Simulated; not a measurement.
# CsB, r2SCAN: a self-consistent calculation at fixed positions

Program: an electronic-structure code (development build), plane waves with its own PAW datasets. The system is an isolated atom, molecule or cluster in a periodic box.

## Input

Lengths are in Å, energies in eV and positions fractional. Keys for the starting density, mixing and convergence are left out.

```yaml
crystal:
  lattice:
    - [12.002062, 0.0, 0.0]
    - [0.0, 12.002062, 0.0]
    - [0.0, 0.0, 12.002062]
  atoms:
    - { symbol: Cs, position: [0.5, 0.5, 0.359525738], spin: 2.0 }
    - { symbol: B, position: [0.5, 0.5, 0.640474262] }
kpoints:
  mp_grid: { grid: [1, 1, 1], shift: [0.0, 0.0, 0.0] }
magnetization:
  spin_polarized: true
scf:
  occupations: { method: gaussian, width: 0.0843 }
hamiltonian:
  pseudopotentials: { kind: paw }
  xc: r2scan
basis:
  ecutwfc: 500
```

## Result

- Free energy: -5836.8723 eV per cell, -2918.4362 eV per atom (its zero depends on the PAW datasets)
- Energy extrapolated to zero smearing: -5836.8723 eV per cell
- Valence electrons: 12
- k-points at the start of the run: 1 (the crystal's symmetry wasn't imposed)
- Spin: collinear
- Total spin moment of the cell: about 2.0 μB

Electrons near each atom are the smooth valence density's integral over a sphere (radii in Å: Cs 1.40, B 1.15). The spheres may overlap, only waves up to 11 Å⁻¹ are summed, and the values aren't ionic charges. The spin moments are the program's own, from other spheres that don't overlap.

| Atom | Electrons | Spin moment, μB |
|---|---|---|
| Cs 1 | 6.67 | 0.05 |
| B 2 | 2.02 | 1.20 |

Long-wave Fourier components of the smooth valence density, as its integral over the cell times exp(-iG·r), in electrons:

| h k l | d, Å | Re | Im |
|---|---|---|---|
| 0 0 1 | 12.002 | -7.13 | -3.40 |
| 0 1 0 | 12.002 | -11.2 | 0.00 |
| 1 0 0 | 12.002 | -11.2 | 0.00 |
| 0 1 1 | 8.487 | 6.65 | 3.25 |
| 0 1 -1 | 8.487 | 6.65 | -3.25 |
| 1 0 1 | 8.487 | 6.65 | 3.25 |
| 1 0 -1 | 8.487 | 6.65 | -3.25 |
| 1 1 0 | 8.487 | 10.3 | 0.00 |
| 1 -1 0 | 8.487 | 10.6 | 0.00 |
| 1 1 1 | 6.929 | -6.13 | -3.16 |
| 1 1 -1 | 6.929 | -6.13 | 3.16 |
| 1 -1 1 | 6.929 | -6.29 | -3.02 |
| 1 -1 -1 | 6.929 | -6.29 | 3.02 |
| 0 0 2 | 6.001 | -1.64 | 3.62 |

This state isn't known to be the ground state.
